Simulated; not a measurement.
# TlMg, PBE with spin-orbit coupling: a self-consistent calculation at fixed positions

Program: an electronic-structure code (development build), plane waves with its own PAW datasets. The cell is a known structure type with other elements put in, at an estimated volume. It was generated, and needn't be a real material.

## Input

Lengths are in Å, energies in eV and positions fractional. Keys for the starting density, mixing and convergence are left out.

```yaml
crystal:
  lattice:
    - [3.610246, 0.0, 0.0]
    - [0.0, 3.610246, 0.0]
    - [0.0, 0.0, 3.610246]
  atoms:
    - { symbol: Tl, position: [0.0, 0.0, 0.0] }
    - { symbol: Mg, position: [0.5, 0.5, 0.5] }
kpoints:
  mp_grid: { grid: [5, 5, 5], shift: [0.0, 0.0, 0.0] }
magnetization:
  noncollinear: true
  spin_orbit: true
scf:
  occupations: { method: fermi_dirac }
hamiltonian:
  pseudopotentials: { kind: paw_fr }
  xc: pbe
basis:
  ecutwfc: 420
```

## Result

- Free energy: -13403.9192 eV per cell, -6701.9596 eV per atom (its zero depends on the PAW datasets)
- Energy extrapolated to zero smearing: -13403.9079 eV per cell
- Valence electrons: 23
- k-points at the start of the run: 10
- Spin: spinor wavefunctions, with every site's spin moment under 0.01 μB

Electrons near each atom are the smooth valence density's integral over a sphere (radii in Å: Tl 1.40, Mg 1.40). The spheres may overlap, only waves up to 11 Å⁻¹ are summed, and the values aren't ionic charges.

| Atom | Electrons |
|---|---|
| Tl 1 | 11.40 |
| Mg 2 | 8.80 |

Long-wave Fourier components of the smooth valence density, as its integral over the cell times exp(-iG·r), in electrons:

| h k l | d, Å | Re | Im |
|---|---|---|---|
| 0 0 1 | 3.610 | 0.65 | 0.00 |
| 0 1 0 | 3.610 | 0.65 | 0.00 |
| 1 0 0 | 3.610 | 0.65 | 0.00 |
| 0 1 1 | 2.553 | 12.2 | 0.00 |
| 0 1 -1 | 2.553 | 12.2 | 0.00 |
| 1 0 1 | 2.553 | 12.2 | 0.00 |
| 1 0 -1 | 2.553 | 12.2 | 0.00 |
| 1 1 0 | 2.553 | 12.2 | 0.00 |
| 1 -1 0 | 2.553 | 12.2 | 0.00 |
| 1 1 1 | 2.084 | -1.85 | 0.00 |
| 1 1 -1 | 2.084 | -1.85 | 0.00 |
| 1 -1 1 | 2.084 | -1.85 | 0.00 |
| 1 -1 -1 | 2.084 | -1.85 | 0.00 |
| 0 0 2 | 1.805 | 8.43 | 0.00 |

This state isn't known to be the ground state.
